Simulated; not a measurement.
# Pb2Bi2Cl2O4, revPBE0: a self-consistent calculation at fixed positions

Program: an electronic-structure code (development build), plane waves with its own PAW datasets. The cell matches entry 9012425 of the Crystallography Open Database, at 1.049 times its volume per atom.

## Input

Lengths are in Å, energies in eV and positions fractional. Keys for the starting density, mixing and convergence are left out.

```yaml
crystal:
  lattice:
    - [-5.71755, 0.0, 0.0]
    - [0.0, -5.664713, 0.0]
    - [2.858775, 0.0, 6.312472]
  atoms:
    - { symbol: Pb, position: [0.385, 0.75, 0.77] }
    - { symbol: Pb, position: [0.615, 0.25, 0.23] }
    - { symbol: Bi, position: [0.09, 0.75, 0.18] }
    - { symbol: Bi, position: [0.91, 0.25, 0.82] }
    - { symbol: Cl, position: [0.75, 0.75, 0.5] }
    - { symbol: Cl, position: [0.25, 0.25, 0.5] }
    - { symbol: O, position: [0.75, 0.0, 0.0] }
    - { symbol: O, position: [0.25, 0.5, 0.0] }
    - { symbol: O, position: [0.25, 0.0, 0.0] }
    - { symbol: O, position: [0.75, 0.5, 0.0] }
kpoints:
  mp_grid: { grid: [2, 2, 2], shift: [0, 0, 0] }
magnetization:
  spin_polarized: false
scf:
  occupations: { method: fermi_dirac }
hamiltonian:
  pseudopotentials: { kind: paw }
  xc: revpbe0
total_charge: 1
basis:
  ecutwfc: 420
```

## Result

The hybrid ran on the mesh above. Its free energy and density were then corrected to a 4×3×3 mesh, by adding the change that a revPBE run showed between the two meshes.

- Free energy: -53087.0414 eV per cell, -5308.7041 eV per atom (its zero depends on the PAW datasets)
- Valence electrons: 95
- k-points at the start of the run: 6
- Spin: not polarised

Electrons near each atom are the smooth valence density's integral over a sphere (radii in Å: Pb 1.40, Bi 1.40, Cl 1.28, O 0.95). The spheres may overlap, only waves up to 11 Å⁻¹ are summed, and the values aren't ionic charges.

| Atom | Electrons |
|---|---|
| Pb 1 | 11.68 |
| Pb 2 | 11.68 |
| Bi 3 | 12.51 |
| Bi 4 | 12.51 |
| Cl 5 | 6.14 |
| Cl 6 | 6.14 |
| O 7 | 5.59 |
| O 8 | 5.59 |
| O 9 | 5.59 |
| O 10 | 5.59 |

Long-wave Fourier components of the smooth valence density, as its integral over the cell times exp(-iG·r), in electrons:

| h k l | d, Å | Re | Im |
|---|---|---|---|
| 0 0 1 | 6.312 | 24.2 | 0.00 |
| 1 0 0 | 5.208 | 3.16 | 0.00 |
| 1 0 -1 | 5.208 | 3.16 | 0.00 |
| 0 1 1 | 4.216 | -0.67 | 0.00 |
| 0 1 -1 | 4.216 | 0.67 | 0.00 |
| 1 1 0 | 3.834 | 13.2 | 0.00 |
| 1 1 -1 | 3.834 | -13.2 | 0.00 |
| 1 -1 0 | 3.834 | -13.2 | 0.00 |
| 1 -1 -1 | 3.834 | 13.2 | 0.00 |
| 1 0 1 | 3.389 | 7.12 | 0.00 |
| 1 0 -2 | 3.389 | 7.12 | 0.00 |
| 0 0 2 | 3.156 | 0.53 | 0.00 |
| 1 1 1 | 2.908 | 33.6 | 0.00 |
| 1 1 -2 | 2.908 | -33.6 | 0.00 |

This state isn't known to be the ground state.
